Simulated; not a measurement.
# As2I6, PBEsol: a self-consistent calculation at fixed positions

Program: an electronic-structure code (development build), plane waves with its own PAW datasets. The cell is a slab in vacuum. It was generated, and needn't be a real material.

## Input

Lengths are in Å, energies in eV and positions fractional. Keys for the starting density, mixing and convergence are left out.

```yaml
crystal:
  lattice:
    - [8.231522, 0.0, 0.0]
    - [-3.215654, -6.424137, 0.0]
    - [0.0, 0.0, 20.52192631]
  atoms:
    - { symbol: As, position: [0.431306, 0.469349, 0.54503579] }
    - { symbol: As, position: [0.327926, 0.931005, 0.43353727] }
    - { symbol: I, position: [0.003262, 0.413389, 0.62306354] }
    - { symbol: I, position: [0.167525, 0.511287, 0.41831648] }
    - { symbol: I, position: [0.100317, 0.986061, 0.51441687] }
    - { symbol: I, position: [0.722958, 0.961976, 0.37693646] }
    - { symbol: I, position: [0.554769, 0.847036, 0.5675747] }
    - { symbol: I, position: [0.672053, 0.442886, 0.47237676] }
kpoints:
  mp_grid: { grid: [3, 3, 1], shift: [0.5, 0.5, 0.0] }
magnetization:
  spin_polarized: false
scf:
  occupations: { method: fermi_dirac }
hamiltonian:
  pseudopotentials: { kind: paw }
  xc: pbesol
basis:
  ecutwfc: 420
efield:
  axis: 3
  dipole_correction: true
```

## Result

- Free energy: -54217.6102 eV per cell, -6777.2013 eV per atom (its zero depends on the PAW datasets)
- Energy extrapolated to zero smearing: -54217.4765 eV per cell
- Valence electrons: 132
- k-points at the start of the run: 5
- Spin: not polarised

Electrons near each atom are the smooth valence density's integral over a sphere (radii in Å: As 1.40, I 1.40). The spheres may overlap, only waves up to 11 Å⁻¹ are summed, and the values aren't ionic charges.

| Atom | Electrons |
|---|---|
| As 1 | 13.76 |
| As 2 | 13.56 |
| I 3 | 14.97 |
| I 4 | 14.97 |
| I 5 | 14.99 |
| I 6 | 14.97 |
| I 7 | 15.05 |
| I 8 | 15.02 |

Long-wave Fourier components of the smooth valence density, as its integral over the cell times exp(-iG·r), in electrons:

| h k l | d, Å | Re | Im |
|---|---|---|---|
| 0 0 1 | 20.522 | -115 | -4.57 |
| 0 0 2 | 10.261 | 72.3 | 7.20 |
| 1 0 0 | 7.361 | -7.67 | -6.59 |
| 1 0 1 | 6.929 | 11.9 | 12.9 |
| 1 0 -1 | 6.929 | 7.77 | 3.92 |
| 0 0 3 | 6.841 | -25.1 | -6.82 |
| 1 -1 0 | 6.488 | -8.37 | 20.4 |
| 0 1 0 | 6.424 | -4.75 | 8.24 |
| 1 -1 1 | 6.186 | 2.49 | -10.1 |
| 1 -1 -1 | 6.186 | 4.04 | -13.1 |
| 0 1 1 | 6.131 | 9.72 | -20.9 |
| 0 1 -1 | 6.131 | -0.95 | 5.26 |
| 1 0 2 | 5.981 | -14.7 | -15.3 |
| 1 0 -2 | 5.981 | -13.5 | -8.35 |

This state isn't known to be the ground state.
